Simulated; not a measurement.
# Ag4Na2, HSE06: a self-consistent calculation at fixed positions

Program: an electronic-structure code (development build), plane waves with its own PAW datasets. The cell matches entry 1509675 of the Crystallography Open Database, at 1.049 times its volume per atom.

## Input

Lengths are in Å, energies in eV and positions fractional. Keys for the starting density, mixing and convergence are left out.

```yaml
crystal:
  lattice:
    - [0.0, 4.02554, 4.02554]
    - [4.02554, 0.0, 4.02554]
    - [4.02554, 4.02554, 0.0]
  atoms:
    - { symbol: Ag, position: [0.625, 0.625, 0.625] }
    - { symbol: Ag, position: [0.125, 0.625, 0.625] }
    - { symbol: Ag, position: [0.625, 0.625, 0.125] }
    - { symbol: Ag, position: [0.625, 0.125, 0.625] }
    - { symbol: Na, position: [0.0, 0.0, 0.0] }
    - { symbol: Na, position: [0.25, 0.25, 0.25] }
kpoints:
  mp_grid: { grid: [2, 2, 2], shift: [0, 0, 0] }
magnetization:
  spin_polarized: false
scf:
  occupations: { method: fermi_dirac }
hamiltonian:
  pseudopotentials: { kind: paw }
  xc: hse06
basis:
  ecutwfc: 420
```

## Result

The hybrid ran on the mesh above. Its free energy and density were then corrected to a 4×4×4 mesh, by adding the change that a PBE run showed between the two meshes.

- Free energy: -33348.7393 eV per cell, -5558.1232 eV per atom (its zero depends on the PAW datasets)
- Valence electrons: 94
- k-points at the start of the run: 3
- Spin: not polarised

Electrons near each atom are the smooth valence density's integral over a sphere (radii in Å: Ag 1.40, Na 1.40). The spheres may overlap, only waves up to 11 Å⁻¹ are summed, and the values aren't ionic charges.

| Atom | Electrons |
|---|---|
| Ag 1 | 18.07 |
| Ag 2 | 18.07 |
| Ag 3 | 18.07 |
| Ag 4 | 18.07 |
| Na 5 | 8.26 |
| Na 6 | 8.26 |

Long-wave Fourier components of the smooth valence density, as its integral over the cell times exp(-iG·r), in electrons:

| h k l | d, Å | Re | Im |
|---|---|---|---|
| 0 0 1 | 4.648 | -14.8 | 14.8 |
| 0 1 0 | 4.648 | -14.8 | 14.8 |
| 1 0 0 | 4.648 | -14.8 | 14.8 |
| 1 1 1 | 4.648 | -14.8 | -14.8 |
| 0 1 -1 | 2.846 | 13.0 | 0.00 |
| 1 0 -1 | 2.846 | 13.0 | 0.00 |
| 1 1 2 | 2.846 | 13.0 | 0.00 |
| 1 2 1 | 2.846 | 13.0 | 0.00 |
| 1 -1 0 | 2.846 | 13.0 | 0.00 |
| 2 1 1 | 2.846 | 13.0 | 0.00 |
| 0 1 2 | 2.428 | 20.9 | 20.9 |
| 0 2 1 | 2.428 | 20.9 | 20.9 |
| 1 0 2 | 2.428 | 20.9 | 20.9 |
| 1 1 -1 | 2.428 | 20.9 | -20.9 |

This state isn't known to be the ground state.
